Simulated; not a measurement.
# Nd4P5Ir2, r2SCAN: a self-consistent calculation at fixed positions

Program: an electronic-structure code (development build), plane waves with its own PAW datasets. The cell is a stack of two films. It was generated, and needn't be a real material.

## Input

Lengths are in Å, energies in eV and positions fractional. Keys for the starting density, mixing and convergence are left out.

```yaml
crystal:
  lattice:
    - [4.177594, -0.011101, 0.034881]
    - [2.098411, -3.421822, 0.03476]
    - [0.151158, -0.086666, 17.624219]
  atoms:
    - { symbol: Nd, position: [0.416663, 0.425973, 0.144352] }
    - { symbol: Nd, position: [0.803436, 0.792191, 0.326037] }
    - { symbol: Nd, position: [0.115951, 0.080856, 0.533217] }
    - { symbol: Nd, position: [0.45357, 0.420082, 0.7152] }
    - { symbol: P, position: [0.819482, 0.707462, 0.051565] }
    - { symbol: P, position: [0.118334, 0.106054, 0.239237] }
    - { symbol: P, position: [0.463482, 0.374883, 0.437998] }
    - { symbol: P, position: [0.828851, 0.735356, 0.639248] }
    - { symbol: Ir, position: [0.481112, 0.600419, 0.951088] }
    - { symbol: Ir, position: [0.836151, 0.978648, 0.867964] }
    - { symbol: P, position: [0.221329, 0.322389, 0.901906] }
kpoints:
  mp_grid: { grid: [5, 5, 1], shift: [0.0, 0.5, 0.0] }
magnetization:
  spin_polarized: false
scf:
  occupations: { method: fermi_dirac, width: 0.0209 }
  lower_state_search: standard
hamiltonian:
  pseudopotentials: { kind: paw }
  xc: r2scan
basis:
  ecutwfc: 500
```

## Result

- Free energy: -57072.3603 eV per cell, -5188.3964 eV per atom (its zero depends on the PAW datasets)
- Energy extrapolated to zero smearing: -57072.2977 eV per cell
- Valence electrons: 115
- k-points at the start of the run: 13
- Spin: not polarised

Electrons near each atom are the smooth valence density's integral over a sphere (radii in Å: Nd 1.40, P 1.39, Ir 1.40). The spheres may overlap, only waves up to 11 Å⁻¹ are summed, and the values aren't ionic charges.

| Atom | Electrons |
|---|---|
| Nd 1 | 11.56 |
| Nd 2 | 11.52 |
| Nd 3 | 11.49 |
| Nd 4 | 11.58 |
| P 5 | 4.47 |
| P 6 | 4.73 |
| P 7 | 4.55 |
| P 8 | 4.77 |
| Ir 9 | 16.18 |
| Ir 10 | 16.16 |
| P 11 | 5.41 |

Long-wave Fourier components of the smooth valence density, as its integral over the cell times exp(-iG·r), in electrons:

| h k l | d, Å | Re | Im |
|---|---|---|---|
| 0 0 1 | 17.622 | 14.3 | 8.95 |
| 0 0 2 | 8.811 | 4.39 | 12.2 |
| 0 0 3 | 5.874 | -1.94 | 17.9 |
| 0 0 4 | 4.405 | -9.12 | 9.85 |
| 1 1 0 | 3.572 | 15.3 | 16.1 |
| 1 0 0 | 3.555 | -9.27 | 4.36 |
| 0 0 5 | 3.524 | -23.2 | 15.9 |
| 1 1 1 | 3.515 | 7.00 | 19.2 |
| 1 0 1 | 3.491 | -15.0 | 2.08 |
| 1 1 -1 | 3.488 | 14.3 | -3.45 |
| 1 0 -1 | 3.479 | -11.4 | 6.49 |
| 0 1 0 | 3.416 | -4.30 | 4.03 |
| 0 1 1 | 3.360 | -7.71 | 8.67 |
| 0 1 -1 | 3.348 | -13.4 | 4.30 |

This state isn't known to be the ground state.
